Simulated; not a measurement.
# Ti12O24, LDA +U: a self-consistent calculation at fixed positions

Program: an electronic-structure code (development build), plane waves with its own PAW datasets. The cell is a crystal's, with a point defect. It was generated, and needn't be a real material.

## Input

Lengths are in Å, energies in eV and positions fractional. Keys for the starting density, mixing and convergence are left out.

```yaml
crystal:
  lattice:
    - [4.64618715, 4.64618715, 0.0]
    - [-4.64618715, 4.64618715, 0.0]
    - [0.0, 0.0, 8.99037214]
  atoms:
    - { symbol: Ti, position: [0.0, 0.007221882, 0.006141056] }
    - { symbol: Ti, position: [0.0, 0.0, 0.333333333] }
    - { symbol: Ti, position: [0.0, 0.007221882, 0.66052561] }
    - { symbol: Ti, position: [0.5, 0.5, 0.0] }
    - { symbol: Ti, position: [0.5, 0.5, 0.333333333] }
    - { symbol: Ti, position: [0.5, 0.5, 0.666666667] }
    - { symbol: Ti, position: [0.5, 0.0, 0.166666667] }
    - { symbol: Ti, position: [0.5, 0.0, 0.5] }
    - { symbol: Ti, position: [0.5, 0.0, 0.833333333] }
    - { symbol: Ti, position: [0.0, 0.5, 0.166666667] }
    - { symbol: Ti, position: [0.0, 0.5, 0.5] }
    - { symbol: Ti, position: [0.0, 0.48892039, 0.833333333] }
    - { symbol: O, position: [0.304, 0.0, 0.0] }
    - { symbol: O, position: [0.304, 0.0, 0.333333333] }
    - { symbol: O, position: [0.304, 0.0, 0.666666667] }
    - { symbol: O, position: [0.804, 0.5, 0.0] }
    - { symbol: O, position: [0.804, 0.5, 0.333333333] }
    - { symbol: O, position: [0.804, 0.5, 0.666666667] }
    - { symbol: O, position: [0.696, 0.0, 0.0] }
    - { symbol: O, position: [0.696, 0.0, 0.333333333] }
    - { symbol: O, position: [0.696, 0.0, 0.666666667] }
    - { symbol: O, position: [0.196, 0.5, 0.0] }
    - { symbol: O, position: [0.196, 0.5, 0.333333333] }
    - { symbol: O, position: [0.196, 0.5, 0.666666667] }
    - { symbol: O, position: [0.5, 0.696, 0.166666667] }
    - { symbol: O, position: [0.5, 0.696, 0.5] }
    - { symbol: O, position: [0.5, 0.696, 0.833333333] }
    - { symbol: O, position: [0.0, 0.196, 0.166666667] }
    - { symbol: O, position: [0.0, 0.196, 0.5] }
    - { symbol: O, position: [0.0, 0.196, 0.833333333] }
    - { symbol: O, position: [0.5, 0.304, 0.166666667] }
    - { symbol: O, position: [0.5, 0.304, 0.5] }
    - { symbol: O, position: [0.5, 0.304, 0.833333333] }
    - { symbol: O, position: [0.0, 0.804, 0.166666667] }
    - { symbol: O, position: [0.0, 0.804, 0.5] }
    - { symbol: O, position: [0.0, 0.804, 0.833333333], spin: 1.0 }
kpoints:
  mp_grid: { grid: [3, 3, 2], shift: [0.5, 0.5, 0.0] }
magnetization:
  spin_polarized: true
scf:
  occupations: { method: gaussian, width: 0.0945 }
hamiltonian:
  pseudopotentials: { kind: paw }
  xc: lda
  hubbard:
    projectors: all-electron-ortho-atomic
    sites: [{ species: O, l: p, u_eff: 5.23 }]
basis:
  ecutwfc: 420
total_charge: 1
```

## Result

- Free energy: -42733.5191 eV per cell, -1187.0422 eV per atom (its zero depends on the PAW datasets)
- Energy extrapolated to zero smearing: -42733.5191 eV per cell
- Valence electrons: 287
- k-points at the start of the run: 8
- Spin: collinear

Electrons near each atom are the smooth valence density's integral over a sphere (radii in Å: Ti 1.40, O 0.95). The spheres may overlap, only waves up to 11 Å⁻¹ are summed, and the values aren't ionic charges. The spin moments are the program's own, from other spheres that don't overlap.

| Atom | Electrons | Spin moment, μB |
|---|---|---|
| Ti 1 | 11.64 | -0.02 |
| Ti 2 | 11.61 | 0.00 |
| Ti 3 | 11.64 | -0.02 |
| Ti 4 | 11.61 | 0.00 |
| Ti 5 | 11.60 | 0.00 |
| Ti 6 | 11.61 | 0.00 |
| Ti 7 | 11.60 | 0.00 |
| Ti 8 | 11.60 | 0.00 |
| Ti 9 | 11.61 | -0.01 |
| Ti 10 | 11.60 | 0.00 |
| Ti 11 | 11.60 | 0.00 |
| Ti 12 | 11.65 | -0.03 |
| O 13 | 5.75 | 0.03 |
| O 14 | 5.75 | 0.00 |
| O 15 | 5.75 | 0.03 |
| O 16 | 5.75 | 0.02 |
| O 17 | 5.75 | 0.00 |
| O 18 | 5.75 | 0.02 |
| O 19 | 5.75 | 0.03 |
| O 20 | 5.75 | 0.00 |
| O 21 | 5.75 | 0.03 |
| O 22 | 5.75 | 0.02 |
| O 23 | 5.75 | 0.00 |
| O 24 | 5.75 | 0.02 |
| O 25 | 5.75 | 0.00 |
| O 26 | 5.75 | 0.00 |
| O 27 | 5.76 | 0.00 |
| O 28 | 5.77 | 0.00 |
| O 29 | 5.77 | 0.00 |
| O 30 | 5.77 | 0.00 |
| O 31 | 5.75 | 0.01 |
| O 32 | 5.75 | 0.01 |
| O 33 | 5.75 | 0.00 |
| O 34 | 5.75 | 0.00 |
| O 35 | 5.75 | 0.00 |
| O 36 | 5.52 | 0.75 |

Long-wave Fourier components of the smooth valence density, as its integral over the cell times exp(-iG·r), in electrons:

| h k l | d, Å | Re | Im |
|---|---|---|---|
| 0 0 1 | 8.990 | -0.43 | -0.75 |
| 0 1 0 | 6.571 | -0.09 | -1.77 |
| 1 0 0 | 6.571 | -0.21 | 0.00 |
| 0 1 1 | 5.305 | 0.75 | -1.26 |
| 0 1 -1 | 5.305 | -1.46 | -0.02 |
| 1 0 1 | 5.305 | -0.40 | -0.69 |
| 1 0 -1 | 5.305 | -0.40 | 0.69 |
| 1 1 0 | 4.646 | -0.06 | -1.61 |
| 1 -1 0 | 4.646 | -0.06 | 1.61 |
| 0 0 2 | 4.495 | 0.68 | -1.18 |
| 1 1 1 | 4.128 | 0.68 | -1.13 |
| 1 1 -1 | 4.128 | -1.32 | -0.03 |
| 1 -1 1 | 4.128 | -1.32 | 0.03 |
| 1 -1 -1 | 4.128 | 0.68 | 1.13 |

This state isn't known to be the ground state.
